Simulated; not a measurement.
# Ru3Y, HSE06: a self-consistent calculation at fixed positions

Program: an electronic-structure code (development build), plane waves with its own PAW datasets. The cell is a known structure type with other elements put in, then strained and with its atoms displaced. It was generated, and needn't be a real material.

## Input

Lengths are in Å, energies in eV and positions fractional. Keys for the starting density, mixing and convergence are left out.

```yaml
crystal:
  lattice:
    - [4.025254, -0.004573, -0.008396]
    - [-0.004573, 4.001711, 0.007435]
    - [-0.008396, 0.007435, 3.991754]
  atoms:
    - { symbol: Ru, position: [0.011719, 0.493764, 0.515719], spin: 2.0 }
    - { symbol: Ru, position: [0.5061, 0.996821, 0.480731], spin: 2.0 }
    - { symbol: Ru, position: [0.509952, 0.52649, 0.003879], spin: 2.0 }
    - { symbol: "Y", position: [0.013364, 0.018493, 0.011011] }
kpoints:
  mp_grid: { grid: [3, 3, 3], shift: [0, 0, 0] }
magnetization:
  spin_polarized: true
scf:
  occupations: { method: fermi_dirac, width: 0.0347 }
hamiltonian:
  pseudopotentials: { kind: paw }
  xc: hse06
basis:
  ecutwfc: 420
```

## Result

- Free energy: -21491.3430 eV per cell, -5372.8357 eV per atom (its zero depends on the PAW datasets)
- Energy extrapolated to zero smearing: -21491.3415 eV per cell
- Valence electrons: 59
- k-points at the start of the run: 14
- Spin: collinear
- Total spin moment of the cell: about 2.5 μB

Electrons near each atom are the smooth valence density's integral over a sphere (radii in Å: Ru 1.40, Y 1.40). The spheres may overlap, only waves up to 11 Å⁻¹ are summed, and the values aren't ionic charges. The spin moments are the program's own, from other spheres that don't overlap.

| Atom | Electrons | Spin moment, μB |
|---|---|---|
| Ru 1 | 15.22 | 0.90 |
| Ru 2 | 15.23 | 0.82 |
| Ru 3 | 15.22 | 0.80 |
| Y 4 | 9.32 | -0.03 |

Long-wave Fourier components of the smooth valence density, as its integral over the cell times exp(-iG·r), in electrons:

| h k l | d, Å | Re | Im |
|---|---|---|---|
| 1 0 0 | 4.025 | -4.91 | -0.27 |
| 0 1 0 | 4.002 | -4.75 | 0.93 |
| 0 0 1 | 3.992 | -4.75 | -1.05 |
| 1 -1 0 | 2.841 | -4.24 | 2.70 |
| 1 0 -1 | 2.840 | -4.36 | -1.42 |
| 1 1 0 | 2.835 | -4.59 | -2.59 |
| 0 1 1 | 2.831 | -4.09 | -1.01 |
| 1 0 1 | 2.828 | -4.17 | 2.38 |
| 0 1 -1 | 2.821 | -4.20 | 3.26 |
| 1 -1 -1 | 2.321 | 25.2 | -0.09 |
| 1 1 -1 | 2.312 | 24.9 | -2.48 |
| 1 1 1 | 2.311 | 24.7 | -2.98 |
| 1 -1 1 | 2.309 | 24.9 | -0.61 |
| 2 0 0 | 2.013 | 20.1 | -2.50 |

This state isn't known to be the ground state.
